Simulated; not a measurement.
# H2BaGa2, BLYP: a self-consistent calculation at fixed positions

Program: an electronic-structure code (development build), plane waves with its own PAW datasets. The cell matches entry 4123998 of the Crystallography Open Database, at 0.991 times its volume per atom.

## Input

Lengths are in Å, energies in eV and positions fractional. Keys for the starting density, mixing and convergence are left out.

```yaml
crystal:
  lattice:
    - [2.25721, 3.909599, 0.0]
    - [-2.25721, 3.909599, 0.0]
    - [0.0, 0.0, 4.883759]
  atoms:
    - { symbol: H, position: [0.3333, 0.3334, 0.1232] }
    - { symbol: H, position: [0.6667, 0.6666, 0.8768] }
    - { symbol: Ba, position: [0.0, 0.0, 0.0] }
    - { symbol: Ga, position: [0.3333, 0.3334, 0.468] }
    - { symbol: Ga, position: [0.6667, 0.6666, 0.532] }
kpoints:
  mp_grid: { grid: [5, 5, 4], shift: [0.0, 0.0, 0.0] }
magnetization:
  spin_polarized: false
scf:
  occupations: { method: fermi_dirac }
  lower_state_search: "off"
hamiltonian:
  pseudopotentials: { kind: paw }
  xc: blyp
basis:
  ecutwfc: 420
```

## Result

- Free energy: -13587.9369 eV per cell, -2717.5874 eV per atom (its zero depends on the PAW datasets)
- Energy extrapolated to zero smearing: -13587.9295 eV per cell
- Valence electrons: 38
- k-points at the start of the run: 33
- Spin: not polarised

Electrons near each atom are the smooth valence density's integral over a sphere (radii in Å: H 0.66, Ba 1.40, Ga 1.40). The spheres may overlap, only waves up to 11 Å⁻¹ are summed, and the values aren't ionic charges.

| Atom | Electrons |
|---|---|
| H 1 | 0.70 |
| H 2 | 0.70 |
| Ba 3 | 7.38 |
| Ga 4 | 12.17 |
| Ga 5 | 12.17 |

Long-wave Fourier components of the smooth valence density, as its integral over the cell times exp(-iG·r), in electrons:

| h k l | d, Å | Re | Im |
|---|---|---|---|
| 0 0 1 | 4.884 | -14.3 | 0.00 |
| 0 1 0 | 3.910 | -6.14 | 0.00 |
| 1 0 0 | 3.910 | -6.13 | 0.00 |
| 1 1 0 | 3.910 | -6.13 | 0.00 |
| 0 1 1 | 3.052 | 7.94 | 0.00 |
| 0 1 -1 | 3.052 | 16.1 | 0.00 |
| 1 0 1 | 3.052 | 7.93 | 0.00 |
| 1 0 -1 | 3.052 | 16.1 | 0.00 |
| 1 1 1 | 3.052 | 16.1 | 0.00 |
| 1 1 -1 | 3.052 | 7.93 | 0.00 |
| 0 0 2 | 2.442 | 17.1 | 0.00 |
| 1 2 0 | 2.257 | 17.9 | 0.00 |
| 1 -1 0 | 2.257 | 17.9 | 0.00 |
| 2 1 0 | 2.257 | 17.9 | 0.00 |

This state isn't known to be the ground state.
